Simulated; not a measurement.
# BrIC2La4, PBE: a self-consistent calculation at fixed positions

Program: an electronic-structure code (development build), plane waves with its own PAW datasets. The cell is a crystal's, with a point defect. It was generated, and needn't be a real material.

## Input

Lengths are in Å, energies in eV and positions fractional. Keys for the starting density, mixing and convergence are left out.

```yaml
crystal:
  lattice:
    - [6.199543, 3.679444, 0.168653]
    - [-1.9483, 3.47469, 0.046519]
    - [2.180371, 1.392366, 7.271368]
  atoms:
    - { symbol: Br, position: [0.484584, 0.470445, 0.011029] }
    - { symbol: I, position: [0.018899, 0.00408, 0.989652] }
    - { symbol: C, position: [0.997296, 0.51877, 0.503293] }
    - { symbol: C, position: [0.513458, 0.989121, 0.495318] }
    - { symbol: La, position: [0.27155, 0.537639, 0.683052] }
    - { symbol: La, position: [0.749738, 0.015271, 0.702944] }
    - { symbol: La, position: [0.228561, 0.993194, 0.312207] }
    - { symbol: La, position: [0.72654, 0.50119, 0.313945] }
kpoints:
  mp_grid: { grid: [3, 5, 3], shift: [0.0, 0.5, 0.5] }
magnetization:
  spin_polarized: false
scf:
  occupations: { method: fermi_dirac, width: 0.0674 }
  lower_state_search: "off"
hamiltonian:
  pseudopotentials: { kind: paw }
  xc: pbe
basis:
  ecutwfc: 420
```

## Result

- Free energy: -35804.0454 eV per cell, -4475.5057 eV per atom (its zero depends on the PAW datasets)
- Energy extrapolated to zero smearing: -35804.0187 eV per cell
- Valence electrons: 76
- k-points at the start of the run: 23
- Spin: not polarised

Electrons near each atom are the smooth valence density's integral over a sphere (radii in Å: Br 1.40, I 1.40, C 1.06, La 1.40). The spheres may overlap, only waves up to 11 Å⁻¹ are summed, and the values aren't ionic charges.

| Atom | Electrons |
|---|---|
| Br 1 | 6.17 |
| I 2 | 15.24 |
| C 3 | 3.49 |
| C 4 | 3.56 |
| La 5 | 8.31 |
| La 6 | 8.24 |
| La 7 | 8.27 |
| La 8 | 8.29 |

Long-wave Fourier components of the smooth valence density, as its integral over the cell times exp(-iG·r), in electrons:

| h k l | d, Å | Re | Im |
|---|---|---|---|
| 0 0 1 | 7.207 | 0.20 | 0.77 |
| 1 0 0 | 6.735 | 7.88 | -1.92 |
| 1 0 1 | 6.131 | 9.12 | -1.22 |
| 1 0 -1 | 4.226 | 8.89 | -2.23 |
| 0 1 0 | 3.982 | 8.34 | 0.62 |
| 1 0 2 | 3.789 | 7.42 | -0.02 |
| 0 0 2 | 3.604 | 5.95 | 1.68 |
| 2 0 1 | 3.579 | 12.8 | -0.92 |
| 0 1 1 | 3.519 | 7.98 | -0.82 |
| 0 1 -1 | 3.452 | 8.72 | -3.08 |
| 1 1 0 | 3.450 | 12.7 | -0.51 |
| 1 -1 0 | 3.405 | 9.27 | -1.28 |
| 1 1 1 | 3.391 | 1.08 | 0.65 |
| 2 0 0 | 3.368 | 1.00 | -3.75 |

This state isn't known to be the ground state.
